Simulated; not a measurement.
# Lu2AgSb, r2SCAN: a self-consistent calculation at fixed positions

Program: an electronic-structure code (development build), plane waves with its own PAW datasets. The cell is a known structure type with other elements put in, then strained and with its atoms displaced. It was generated, and needn't be a real material.

## Input

Lengths are in Å, energies in eV and positions fractional. Keys for the starting density, mixing and convergence are left out.

```yaml
crystal:
  lattice:
    - [4.086022, -0.020076, 0.010063]
    - [-2.060398, 3.574367, 0.001829]
    - [-2.032374, 1.211084, 6.803014]
  atoms:
    - { symbol: Lu, position: [0.249866, 0.74781, 0.74785] }
    - { symbol: Lu, position: [0.716302, 0.243325, 0.254308] }
    - { symbol: Ag, position: [0.460761, 0.458389, 0.503116] }
    - { symbol: Sb, position: [0.0151, 0.019676, 0.001269] }
kpoints:
  mp_grid: { grid: [5, 5, 3], shift: [0.5, 0.0, 0.0] }
magnetization:
  spin_polarized: false
scf:
  occupations: { method: fermi_dirac }
  lower_state_search: "off"
hamiltonian:
  pseudopotentials: { kind: paw }
  xc: r2scan
basis:
  ecutwfc: 500
```

## Result

- Free energy: -43592.3870 eV per cell, -10898.0967 eV per atom (its zero depends on the PAW datasets)
- Energy extrapolated to zero smearing: -43592.3413 eV per cell
- Valence electrons: 84
- k-points at the start of the run: 38
- Spin: not polarised

Electrons near each atom are the smooth valence density's integral over a sphere (radii in Å: Lu 1.40, Ag 1.40, Sb 1.40). The spheres may overlap, only waves up to 11 Å⁻¹ are summed, and the values aren't ionic charges.

| Atom | Electrons |
|---|---|
| Lu 1 | 22.86 |
| Lu 2 | 22.87 |
| Ag 3 | 18.26 |
| Sb 4 | 13.49 |

Long-wave Fourier components of the smooth valence density, as its integral over the cell times exp(-iG·r), in electrons:

| h k l | d, Å | Re | Im |
|---|---|---|---|
| 0 0 1 | 6.806 | -5.00 | 0.24 |
| 0 1 0 | 3.509 | -2.92 | -4.87 |
| 1 -1 -1 | 3.506 | 0.29 | 0.67 |
| 1 0 0 | 3.482 | -7.34 | -4.78 |
| 0 0 2 | 3.403 | -13.0 | -0.20 |
| 0 1 1 | 3.369 | -13.5 | 1.21 |
| 1 -1 0 | 3.364 | -12.8 | -2.78 |
| 1 0 -1 | 3.330 | -13.0 | -1.35 |
| 0 1 -1 | 2.917 | 54.1 | 3.58 |
| 1 -1 -2 | 2.917 | 54.3 | 3.76 |
| 1 0 1 | 2.912 | 54.0 | 5.19 |
| 0 1 2 | 2.690 | -2.45 | -3.68 |
| 1 -1 1 | 2.687 | -5.77 | 0.40 |
| 1 0 -2 | 2.662 | 1.56 | -3.33 |

This state isn't known to be the ground state.
